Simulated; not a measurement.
# S4Cl4Nb2Se, a composed functional: a self-consistent calculation at fixed positions

Program: an electronic-structure code (development build), plane waves with its own PAW datasets. The cell is a crystal's, with a point defect. It was generated, and needn't be a real material.

## Input

Lengths are in Å, energies in eV and positions fractional. Keys for the starting density, mixing and convergence are left out.

```yaml
crystal:
  lattice:
    - [-0.652468, -0.02165, 6.519333]
    - [-0.259828, -5.895789, 3.286934]
    - [6.345526, -0.086135, 3.409755]
  atoms:
    - { symbol: S, position: [0.882617, 0.987899, 0.321324] }
    - { symbol: S, position: [0.166917, 0.965497, 0.668322] }
    - { symbol: Cl, position: [0.400815, 0.567588, 0.263592] }
    - { symbol: Cl, position: [0.004137, 0.584114, 0.775892] }
    - { symbol: Cl, position: [0.544119, 0.432797, 0.764963] }
    - { symbol: Cl, position: [0.970931, 0.411197, 0.225522] }
    - { symbol: Nb, position: [0.126675, 0.734597, 0.990784] }
    - { symbol: Nb, position: [0.869273, 0.252815, 0.029217] }
    - { symbol: S, position: [0.682726, 0.97456, 0.150731] }
    - { symbol: S, position: [0.332865, 0.9898, 0.857465] }
    - { symbol: Se, position: [0.466861, 0.19081, 0.527085] }
kpoints:
  mp_grid: { grid: [4, 3, 3], shift: [0.5, 0.5, 0.0] }
magnetization:
  spin_polarized: false
scf:
  occupations: { method: fermi_dirac }
  lower_state_search: "off"
hamiltonian:
  pseudopotentials: { kind: paw }
  xc: { exchange: { rpbe: 0.19, slater: 0.81 }, correlation: vwn5 }
total_charge: 2
basis:
  ecutwfc: 420
```

## Result

- Free energy: -22112.8162 eV per cell, -2010.2560 eV per atom (its zero depends on the PAW datasets)
- Energy extrapolated to zero smearing: -22112.7308 eV per cell
- Valence electrons: 92
- k-points at the start of the run: 18
- Spin: not polarised

Electrons near each atom are the smooth valence density's integral over a sphere (radii in Å: S 1.32, Cl 1.28, Nb 1.40, Se 1.40). The spheres may overlap, only waves up to 11 Å⁻¹ are summed, and the values aren't ionic charges.

| Atom | Electrons |
|---|---|
| S 1 | 5.33 |
| S 2 | 5.19 |
| Cl 3 | 6.04 |
| Cl 4 | 6.09 |
| Cl 5 | 6.06 |
| Cl 6 | 6.15 |
| Nb 7 | 11.11 |
| Nb 8 | 11.05 |
| S 9 | 5.28 |
| S 10 | 5.34 |
| Se 11 | 14.63 |

Long-wave Fourier components of the smooth valence density, as its integral over the cell times exp(-iG·r), in electrons:

| h k l | d, Å | Re | Im |
|---|---|---|---|
| 0 0 1 | 6.652 | 10.9 | 0.82 |
| 0 1 0 | 5.884 | 2.01 | -10.9 |
| 1 0 0 | 5.387 | 3.18 | -4.24 |
| 1 1 0 | 5.376 | 10.1 | 12.9 |
| 1 1 1 | 5.159 | 16.1 | -12.9 |
| 1 0 1 | 5.089 | 34.2 | -1.14 |
| 0 1 1 | 4.459 | -7.16 | 12.0 |
| 0 1 -1 | 4.357 | -4.25 | 11.1 |
| 1 0 -1 | 3.639 | 12.1 | 7.42 |
| 1 1 -1 | 3.608 | 11.5 | -7.22 |
| 1 1 2 | 3.415 | 0.96 | 10.8 |
| 1 0 2 | 3.372 | 1.36 | -0.62 |
| 0 0 2 | 3.326 | 4.75 | -4.27 |
| 1 -1 0 | 3.296 | -13.9 | -11.1 |

This state isn't known to be the ground state.
